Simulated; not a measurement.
# B2Pt6Na, a composed functional: a self-consistent calculation at fixed positions

Program: an electronic-structure code (development build), plane waves with its own PAW datasets. The cell is a crystal's, with a point defect. It was generated, and needn't be a real material.

## Input

Lengths are in Å, energies in eV and positions fractional. Keys for the starting density, mixing and convergence are left out.

```yaml
crystal:
  lattice:
    - [2.829143, 4.900704, -9.6e-05]
    - [-2.829604, 4.90097, 0.000372]
    - [-0.000464, 0.000158, 5.61521]
  atoms:
    - { symbol: B, position: [0.357616, 0.324702, 0.502808] }
    - { symbol: B, position: [0.675805, 0.663555, 0.50023] }
    - { symbol: Pt, position: [0.486531, 0.512055, 0.254457] }
    - { symbol: Pt, position: [0.523985, 0.99276, 0.236012] }
    - { symbol: Pt, position: [0.999717, 0.491231, 0.233743] }
    - { symbol: Pt, position: [0.977607, 0.516626, 0.765404] }
    - { symbol: Pt, position: [0.474647, 0.03611, 0.753856] }
    - { symbol: Pt, position: [0.504041, 0.492546, 0.768012] }
    - { symbol: Na, position: [0.009268, 0.995718, 0.993984] }
kpoints:
  mp_grid: { grid: [4, 4, 3], shift: [0.0, 0.0, 0.5] }
magnetization:
  spin_polarized: false
scf:
  occupations: { method: fermi_dirac }
  lower_state_search: "off"
hamiltonian:
  pseudopotentials: { kind: paw }
  xc:
    exchange: { pbe: { weight: 1.0, kappa: 1.247, mu: 0.1308 } }
    correlation: lyp
basis:
  ecutwfc: 420
```

## Result

- Free energy: -76003.7095 eV per cell, -8444.8566 eV per atom (its zero depends on the PAW datasets)
- Energy extrapolated to zero smearing: -76003.6225 eV per cell
- Valence electrons: 123
- k-points at the start of the run: 26
- Spin: not polarised

Electrons near each atom are the smooth valence density's integral over a sphere (radii in Å: B 1.15, Pt 1.40, Na 1.40). The spheres may overlap, only waves up to 11 Å⁻¹ are summed, and the values aren't ionic charges.

| Atom | Electrons |
|---|---|
| B 1 | 3.26 |
| B 2 | 3.12 |
| Pt 3 | 17.09 |
| Pt 4 | 17.02 |
| Pt 5 | 17.01 |
| Pt 6 | 17.05 |
| Pt 7 | 17.11 |
| Pt 8 | 17.05 |
| Na 9 | 8.34 |

Long-wave Fourier components of the smooth valence density, as its integral over the cell times exp(-iG·r), in electrons:

| h k l | d, Å | Re | Im |
|---|---|---|---|
| 0 0 1 | 5.615 | 9.36 | 0.31 |
| 0 1 0 | 4.901 | -23.9 | -1.37 |
| 1 1 0 | 4.901 | -23.5 | 1.52 |
| 1 0 0 | 4.901 | -23.6 | 0.90 |
| 0 1 1 | 3.693 | 9.68 | 0.27 |
| 1 1 1 | 3.692 | 5.97 | -0.20 |
| 1 0 -1 | 3.692 | 8.26 | -0.38 |
| 1 1 -1 | 3.692 | 5.92 | -0.38 |
| 0 1 -1 | 3.692 | 3.65 | 0.13 |
| 1 0 1 | 3.692 | 9.88 | -0.11 |
| 1 2 0 | 2.830 | -11.4 | 3.92 |
| 1 -1 0 | 2.829 | -10.7 | -3.92 |
| 2 1 0 | 2.829 | -12.0 | -6.03 |
| 0 0 2 | 2.808 | -51.1 | 1.90 |

This state isn't known to be the ground state.
